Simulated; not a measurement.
# TbO4BrTl2, PBE +U: a self-consistent calculation at fixed positions

Program: an electronic-structure code (development build), plane waves with its own PAW datasets. The cell is a known structure type with other elements put in, at an estimated volume. It was generated, and needn't be a real material.

## Input

Lengths are in Å, energies in eV and positions fractional. Keys for the starting density, mixing and convergence are left out.

```yaml
crystal:
  lattice:
    - [3.80091169, 0.0, 0.0]
    - [0.0, 3.80091169, 0.0]
    - [0.0, 0.0, 8.97021437]
  atoms:
    - { symbol: Tb, position: [0.0, 0.0, 0.0], spin: 6.0 }
    - { symbol: O, position: [0.5, 0.0, 0.846] }
    - { symbol: O, position: [0.0, 0.5, 0.846] }
    - { symbol: O, position: [0.5, 0.0, 0.154] }
    - { symbol: O, position: [0.0, 0.5, 0.154] }
    - { symbol: Br, position: [0.0, 0.0, 0.5] }
    - { symbol: Tl, position: [0.5, 0.5, 0.7271] }
    - { symbol: Tl, position: [0.5, 0.5, 0.2729] }
kpoints:
  mp_grid: { grid: [5, 5, 2], shift: [0.0, 0.0, 0.5] }
magnetization:
  spin_polarized: true
scf:
  occupations: { method: fermi_dirac }
hamiltonian:
  pseudopotentials: { kind: paw }
  xc: pbe
  hubbard:
    projectors: all-electron-ortho-atomic
    sites: [{ species: Tb, l: f, u_eff: 4.49 }]
    double_counting: amf
basis:
  ecutwfc: 420
```

## Result

- Free energy: -37888.3119 eV per cell, -4736.0390 eV per atom (its zero depends on the PAW datasets)
- Energy extrapolated to zero smearing: -37888.2693 eV per cell
- Valence electrons: 76
- k-points at the start of the run: 25 (the crystal's symmetry wasn't imposed)
- Spin: collinear, with every site's spin moment under 0.01 μB

Electrons near each atom are the smooth valence density's integral over a sphere (radii in Å: Tb 1.40, O 0.95, Br 1.40, Tl 1.40). The spheres may overlap, only waves up to 11 Å⁻¹ are summed, and the values aren't ionic charges.

| Atom | Electrons |
|---|---|
| Tb 1 | 16.87 |
| O 2 | 5.67 |
| O 3 | 5.67 |
| O 4 | 5.67 |
| O 5 | 5.67 |
| Br 6 | 6.00 |
| Tl 7 | 11.33 |
| Tl 8 | 11.33 |

Eigenvalues of the Hubbard occupation matrices (spin up; spin down):

- Tb 1 4f: 0.01 0.01 0.03 1.00 1.00 1.00 1.00; 0.01 0.01 0.03 1.00 1.00 1.00 1.00

Long-wave Fourier components of the smooth valence density, as its integral over the cell times exp(-iG·r), in electrons:

| h k l | d, Å | Re | Im |
|---|---|---|---|
| 0 0 1 | 8.970 | 21.2 | 0.00 |
| 0 0 2 | 4.485 | -6.42 | 0.00 |
| 0 1 0 | 3.801 | 0.76 | 0.00 |
| 1 0 0 | 3.801 | 0.76 | 0.00 |
| 0 1 1 | 3.500 | 11.5 | 0.00 |
| 0 1 -1 | 3.500 | 11.5 | 0.00 |
| 1 0 1 | 3.500 | 11.5 | 0.00 |
| 1 0 -1 | 3.500 | 11.5 | 0.00 |
| 0 0 3 | 2.990 | -3.10 | 0.00 |
| 0 1 2 | 2.900 | 26.6 | 0.00 |
| 0 1 -2 | 2.900 | 26.6 | 0.00 |
| 1 0 2 | 2.900 | 26.6 | 0.00 |
| 1 0 -2 | 2.900 | 26.6 | 0.00 |
| 1 1 0 | 2.688 | 8.23 | 0.00 |

This state isn't known to be the ground state. An open f shell has many self-consistent states, and a run often ends in a higher one.
